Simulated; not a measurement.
# B2Li2Sn2Au2, PBEsol: a self-consistent calculation at fixed positions

Program: an electronic-structure code (development build), plane waves with its own PAW datasets. The cell is disordered. It was generated, and needn't be a real material.

## Input

Lengths are in Å, energies in eV and positions fractional. Keys for the starting density, mixing and convergence are left out.

```yaml
crystal:
  lattice:
    - [5.809551, -0.340571, -0.640164]
    - [0.861697, 5.286893, -0.099652]
    - [-0.406987, -0.512971, 4.330453]
  atoms:
    - { symbol: B, position: [0.623911, 0.511719, 0.506935] }
    - { symbol: B, position: [0.019105, 0.687126, 0.807664] }
    - { symbol: Li, position: [0.628376, 0.201564, 0.081555] }
    - { symbol: Li, position: [0.249499, 0.857096, 0.468185] }
    - { symbol: Sn, position: [0.688788, 0.941107, 0.547684] }
    - { symbol: Sn, position: [0.066637, 0.124633, 0.94025] }
    - { symbol: Au, position: [0.925573, 0.554406, 0.252939] }
    - { symbol: Au, position: [0.306195, 0.382807, 0.645328] }
kpoints:
  mp_grid: { grid: [3, 4, 4], shift: [0.0, 0.0, 0.5] }
magnetization:
  spin_polarized: false
scf:
  occupations: { method: fermi_dirac }
  lower_state_search: "off"
hamiltonian:
  pseudopotentials: { kind: paw }
  xc: pbesol
basis:
  ecutwfc: 420
```

## Result

- Free energy: -38621.4948 eV per cell, -4827.6869 eV per atom (its zero depends on the PAW datasets)
- Energy extrapolated to zero smearing: -38621.4562 eV per cell
- Valence electrons: 78
- k-points at the start of the run: 24
- Spin: not polarised

Electrons near each atom are the smooth valence density's integral over a sphere (radii in Å: B 1.15, Li 1.40, Sn 1.40, Au 1.40). The spheres may overlap, only waves up to 11 Å⁻¹ are summed, and the values aren't ionic charges.

| Atom | Electrons |
|---|---|
| B 1 | 2.44 |
| B 2 | 2.55 |
| Li 3 | 3.06 |
| Li 4 | 2.98 |
| Sn 5 | 12.51 |
| Sn 6 | 12.46 |
| Au 7 | 18.08 |
| Au 8 | 17.98 |

Long-wave Fourier components of the smooth valence density, as its integral over the cell times exp(-iG·r), in electrons:

| h k l | d, Å | Re | Im |
|---|---|---|---|
| 1 0 0 | 5.727 | 14.2 | -1.22 |
| 0 1 0 | 5.282 | -9.25 | -7.46 |
| 0 0 1 | 4.259 | -11.0 | 4.21 |
| 1 1 0 | 4.042 | -19.3 | 10.4 |
| 1 0 -1 | 3.759 | -0.82 | 9.34 |
| 1 -1 0 | 3.740 | 8.52 | 4.59 |
| 0 1 -1 | 3.553 | -6.08 | -15.2 |
| 1 1 -1 | 3.338 | 20.6 | -23.8 |
| 1 0 1 | 3.155 | 26.9 | -12.2 |
| 0 1 1 | 3.120 | 14.1 | 1.63 |
| 2 0 0 | 2.863 | -2.96 | 1.74 |
| 1 -1 -1 | 2.846 | 14.9 | -25.8 |
| 1 -1 1 | 2.777 | -14.8 | 11.3 |
| 1 1 1 | 2.645 | 0.10 | -7.90 |

This state isn't known to be the ground state.
